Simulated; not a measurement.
# Rh6Ga4Mg, PBE: a self-consistent calculation at fixed positions

Program: an electronic-structure code (development build), plane waves with its own PAW datasets. The cell is a known structure type with other elements put in, then strained and with its atoms displaced. It was generated, and needn't be a real material.

## Input

Lengths are in Å, energies in eV and positions fractional. Keys for the starting density, mixing and convergence are left out.

```yaml
crystal:
  lattice:
    - [3.694149, 6.322605, -0.050154]
    - [-3.544904, 6.236439, -0.022762]
    - [-0.013714, -0.021076, 3.661091]
  atoms:
    - { symbol: Rh, position: [0.19792, 0.617665, 0.469029] }
    - { symbol: Rh, position: [0.591448, 0.197674, 0.499972] }
    - { symbol: Rh, position: [0.192442, 0.184234, 0.486486] }
    - { symbol: Rh, position: [0.552674, 0.925541, 0.970822] }
    - { symbol: Rh, position: [0.911784, 0.56033, 0.035216] }
    - { symbol: Rh, position: [0.534671, 0.527693, 0.973192] }
    - { symbol: Ga, position: [0.338302, 0.318797, 0.989546] }
    - { symbol: Mg, position: [0.994309, 0.999447, 0.0071] }
    - { symbol: Ga, position: [0.82075, 0.351344, 0.480246] }
    - { symbol: Ga, position: [0.358248, 0.830498, 0.504411] }
    - { symbol: Ga, position: [0.820388, 0.813132, 0.529118] }
kpoints:
  mp_grid: { grid: [3, 3, 5], shift: [0.5, 0.0, 0.5] }
magnetization:
  spin_polarized: false
scf:
  occupations: { method: fermi_dirac }
  lower_state_search: "off"
hamiltonian:
  pseudopotentials: { kind: paw }
  xc: pbe
basis:
  ecutwfc: 420
```

## Result

- Free energy: -55476.3876 eV per cell, -5043.3080 eV per atom (its zero depends on the PAW datasets)
- Energy extrapolated to zero smearing: -55476.2528 eV per cell
- Valence electrons: 164
- k-points at the start of the run: 23
- Spin: not polarised

Electrons near each atom are the smooth valence density's integral over a sphere (radii in Å: Rh 1.40, Ga 1.40, Mg 1.40). The spheres may overlap, only waves up to 11 Å⁻¹ are summed, and the values aren't ionic charges.

| Atom | Electrons |
|---|---|
| Rh 1 | 16.39 |
| Rh 2 | 16.49 |
| Rh 3 | 16.52 |
| Rh 4 | 16.46 |
| Rh 5 | 16.36 |
| Rh 6 | 16.32 |
| Ga 7 | 12.69 |
| Mg 8 | 8.87 |
| Ga 9 | 12.44 |
| Ga 10 | 12.67 |
| Ga 11 | 12.71 |

Long-wave Fourier components of the smooth valence density, as its integral over the cell times exp(-iG·r), in electrons:

| h k l | d, Å | Re | Im |
|---|---|---|---|
| 1 0 0 | 6.336 | -13.3 | -1.70 |
| 1 1 0 | 6.278 | -12.5 | 5.13 |
| 0 1 0 | 6.207 | -8.41 | -1.90 |
| 2 1 0 | 3.661 | -6.75 | -6.50 |
| 0 0 1 | 3.661 | -12.6 | -0.65 |
| 1 -1 0 | 3.619 | -3.88 | -5.57 |
| 1 2 0 | 3.586 | -10.7 | -3.47 |
| 1 0 -1 | 3.187 | -7.33 | 17.0 |
| 1 1 -1 | 3.178 | -9.68 | -2.33 |
| 2 0 0 | 3.168 | 0.51 | 6.37 |
| 0 1 1 | 3.154 | -12.4 | 11.0 |
| 1 0 1 | 3.153 | -12.2 | 1.82 |
| 0 1 -1 | 3.152 | -8.53 | 2.26 |
| 1 1 1 | 3.147 | -10.9 | -2.90 |

This state isn't known to be the ground state.
